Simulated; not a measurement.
# Au2I6Rb2, a composed functional: a self-consistent calculation at fixed positions

Program: an electronic-structure code (development build), plane waves with its own PAW datasets. The cell is a known structure type with other elements put in, at an estimated volume. It was generated, and needn't be a real material.

## Input

Lengths are in Å, energies in eV and positions fractional. Keys for the starting density, mixing and convergence are left out.

```yaml
crystal:
  lattice:
    - [0.0, 8.14292, 0.0]
    - [8.14292, 0.0, 0.0]
    - [4.07146, 4.07146, -5.943034]
  atoms:
    - { symbol: Au, position: [0.0, 0.0, 0.0] }
    - { symbol: Au, position: [0.5, 0.5, 0.0] }
    - { symbol: I, position: [0.2258, 0.2258, 0.0] }
    - { symbol: I, position: [0.2258, 0.7742, 0.0] }
    - { symbol: I, position: [0.7742, 0.7742, 0.0] }
    - { symbol: I, position: [0.7742, 0.2258, 0.0] }
    - { symbol: I, position: [0.7139, 0.7139, 0.5722] }
    - { symbol: I, position: [0.2861, 0.2861, 0.4278] }
    - { symbol: Rb, position: [0.75, 0.25, 0.5] }
    - { symbol: Rb, position: [0.25, 0.75, 0.5] }
kpoints:
  mp_grid: { grid: [3, 3, 3], shift: [0.0, 0.0, 0.5] }
magnetization:
  spin_polarized: false
scf:
  occupations: { method: methfessel_paxton, width: 0.1015 }
  lower_state_search: "off"
hamiltonian:
  pseudopotentials: { kind: paw }
  xc: { exchange: r2scan, correlation: pbe }
basis:
  ecutwfc: 500
```

## Result

- Free energy: -78051.9989 eV per cell, -7805.1999 eV per atom (its zero depends on the PAW datasets)
- Energy extrapolated to zero smearing: -78051.9989 eV per cell
- Valence electrons: 158
- k-points at the start of the run: 6
- Spin: not polarised

Electrons near each atom are the smooth valence density's integral over a sphere (radii in Å: Au 1.40, I 1.40, Rb 1.40). The spheres may overlap, only waves up to 11 Å⁻¹ are summed, and the values aren't ionic charges.

| Atom | Electrons |
|---|---|
| Au 1 | 17.97 |
| Au 2 | 17.89 |
| I 3 | 15.13 |
| I 4 | 15.13 |
| I 5 | 15.13 |
| I 6 | 15.13 |
| I 7 | 15.17 |
| I 8 | 15.17 |
| Rb 9 | 7.44 |
| Rb 10 | 7.44 |

Long-wave Fourier components of the smooth valence density, as the integral over the cell of the density times exp(-iG·r), in electrons:

| h k l | d, Å | Re | Im |
|---|---|---|---|
| 0 1 0 | 6.718 | 2.29 | 0.00 |
| 0 1 1 | 6.718 | 2.29 | 0.00 |
| 1 0 0 | 6.718 | 2.29 | 0.00 |
| 1 0 1 | 6.718 | 2.29 | 0.00 |
| 0 0 1 | 5.943 | 51.3 | 0.00 |
| 1 1 1 | 5.758 | 49.4 | 0.00 |
| 1 -1 0 | 5.758 | 49.4 | 0.00 |
| 1 1 0 | 4.135 | 18.5 | 0.00 |
| 1 1 2 | 4.135 | 18.5 | 0.00 |
| 1 -1 1 | 4.135 | 18.5 | 0.00 |
| 1 -1 -1 | 4.135 | 18.5 | 0.00 |
| 0 2 1 | 4.072 | 17.1 | 0.00 |
| 2 0 1 | 4.072 | 17.1 | 0.00 |
| 0 1 2 | 3.563 | 21.5 | 0.00 |

This state isn't known to be the ground state.
